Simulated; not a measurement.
# Pb2Rh2, LDA: a self-consistent calculation at fixed positions

Program: an electronic-structure code (development build), plane waves with its own PAW datasets. The cell is a known structure type with other elements put in, at an estimated volume. It was generated, and needn't be a real material.

## Input

Lengths are in Å, energies in eV and positions fractional. Keys for the starting density, mixing and convergence are left out.

```yaml
crystal:
  lattice:
    - [4.19637314, 0.0, 0.0]
    - [0.0, 4.19637314, 0.0]
    - [0.0, 0.0, 5.26913021]
  atoms:
    - { symbol: Pb, position: [0.0, 0.5, 0.24] }
    - { symbol: Pb, position: [0.5, 0.0, 0.76] }
    - { symbol: Rh, position: [0.0, 0.0, 0.0], spin: 1, spin_axis: [0.04186, -0.0406, -0.9983] }
    - { symbol: Rh, position: [0.5, 0.5, 0.0], spin: 1, spin_axis: [-0.14405, -0.84027, 0.52268] }
kpoints:
  mp_grid: { grid: [4, 4, 4], shift: [0.0, 0.0, 0.0] }
magnetization:
  noncollinear: true
  spin_orbit: false
scf:
  occupations: { method: fermi_dirac }
hamiltonian:
  pseudopotentials: { kind: paw }
  xc: lda
basis:
  ecutwfc: 420
```

## Result

- Free energy: -35758.9597 eV per cell, -8939.7399 eV per atom (its zero depends on the PAW datasets)
- Energy extrapolated to zero smearing: -35758.9363 eV per cell
- Valence electrons: 62
- k-points at the start of the run: 18
- Spin: spinor wavefunctions, with every site's spin moment under 0.01 μB

Electrons near each atom are the smooth valence density's integral over a sphere (radii in Å: Pb 1.40, Rh 1.40). The spheres may overlap, only waves up to 11 Å⁻¹ are summed, and the values aren't ionic charges.

| Atom | Electrons |
|---|---|
| Pb 1 | 12.52 |
| Pb 2 | 12.52 |
| Rh 3 | 16.71 |
| Rh 4 | 16.71 |

Long-wave Fourier components of the smooth valence density, as its integral over the cell times exp(-iG·r), in electrons:

| h k l | d, Å | Re | Im |
|---|---|---|---|
| 0 0 1 | 5.269 | 30.4 | 0.00 |
| 0 1 1 | 3.283 | 0.00 | 16.2 |
| 0 1 -1 | 3.283 | 0.00 | -16.2 |
| 1 0 1 | 3.283 | 0.00 | -16.2 |
| 1 0 -1 | 3.283 | 0.00 | 16.2 |
| 1 1 0 | 2.967 | 6.56 | 0.00 |
| 1 -1 0 | 2.967 | 6.56 | 0.00 |
| 0 0 2 | 2.635 | 6.06 | 0.00 |
| 1 1 1 | 2.586 | 17.8 | 0.00 |
| 1 1 -1 | 2.586 | 17.8 | 0.00 |
| 1 -1 1 | 2.586 | 17.8 | 0.00 |
| 1 -1 -1 | 2.586 | 17.8 | 0.00 |
| 0 1 2 | 2.231 | 0.00 | 1.35 |
| 0 1 -2 | 2.231 | 0.00 | -1.35 |

This state isn't known to be the ground state.
